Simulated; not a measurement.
# Re2B4, a composed functional: a self-consistent calculation at fixed positions

Program: an electronic-structure code (development build), plane waves with its own PAW datasets. The cell matches entry 2310090 of the Crystallography Open Database, at 1.018 times its volume per atom.

## Input

Lengths are in Å, energies in eV and positions fractional. Keys for the starting density, mixing and convergence are left out.

```yaml
crystal:
  lattice:
    - [1.45872, 2.526573, 0.0]
    - [-1.45872, 2.526573, 0.0]
    - [0.0, 0.0, 7.52297]
  atoms:
    - { symbol: Re, position: [0.3333, 0.3334, 0.25] }
    - { symbol: Re, position: [0.6666, 0.6667, 0.75] }
    - { symbol: B, position: [0.3333, 0.3334, 0.548] }
    - { symbol: B, position: [0.6666, 0.6667, 0.048] }
    - { symbol: B, position: [0.3333, 0.3334, 0.952] }
    - { symbol: B, position: [0.6667, 0.6667, 0.452] }
kpoints:
  mp_grid: { grid: [7, 7, 3], shift: [0.0, 0.0, 0.0] }
magnetization:
  spin_polarized: false
scf:
  occupations: { method: fermi_dirac }
  lower_state_search: "off"
hamiltonian:
  pseudopotentials: { kind: paw }
  xc:
    exchange: { pbe: { weight: 1.0, kappa: 0.648, mu: 0.1082 } }
    correlation: pbe
basis:
  ecutwfc: 420
```

## Result

- Free energy: -22001.8537 eV per cell, -3666.9756 eV per atom (its zero depends on the PAW datasets)
- Energy extrapolated to zero smearing: -22001.8207 eV per cell
- Valence electrons: 42
- k-points at the start of the run: 74
- Spin: not polarised

Electrons near each atom are the smooth valence density's integral over a sphere (radii in Å: Re 1.40, B 1.15). The spheres may overlap, only waves up to 11 Å⁻¹ are summed, and the values aren't ionic charges.

| Atom | Electrons |
|---|---|
| Re 1 | 14.14 |
| Re 2 | 14.14 |
| B 3 | 3.38 |
| B 4 | 3.38 |
| B 5 | 3.38 |
| B 6 | 3.38 |

Long-wave Fourier components of the smooth valence density, as its integral over the cell times exp(-iG·r), in electrons:

| h k l | d, Å | Re | Im |
|---|---|---|---|
| 0 0 2 | 3.761 | -14.1 | 0.00 |
| 1 0 0 | 2.527 | -8.64 | 0.00 |
| 0 1 0 | 2.527 | -8.64 | 0.00 |
| 1 1 0 | 2.527 | -8.64 | 0.00 |
| 0 1 1 | 2.395 | -9.72 | 0.00 |
| 0 1 -1 | 2.395 | 9.72 | 0.00 |
| 1 0 1 | 2.395 | -9.72 | 0.00 |
| 1 0 -1 | 2.395 | 9.72 | 0.00 |
| 1 1 1 | 2.395 | 9.72 | 0.00 |
| 1 1 -1 | 2.395 | -9.72 | 0.00 |
| 0 1 2 | 2.097 | 3.92 | 0.00 |
| 0 1 -2 | 2.097 | 3.92 | 0.00 |
| 1 0 2 | 2.097 | 3.92 | 0.00 |
| 1 0 -2 | 2.097 | 3.92 | 0.00 |

This state isn't known to be the ground state.
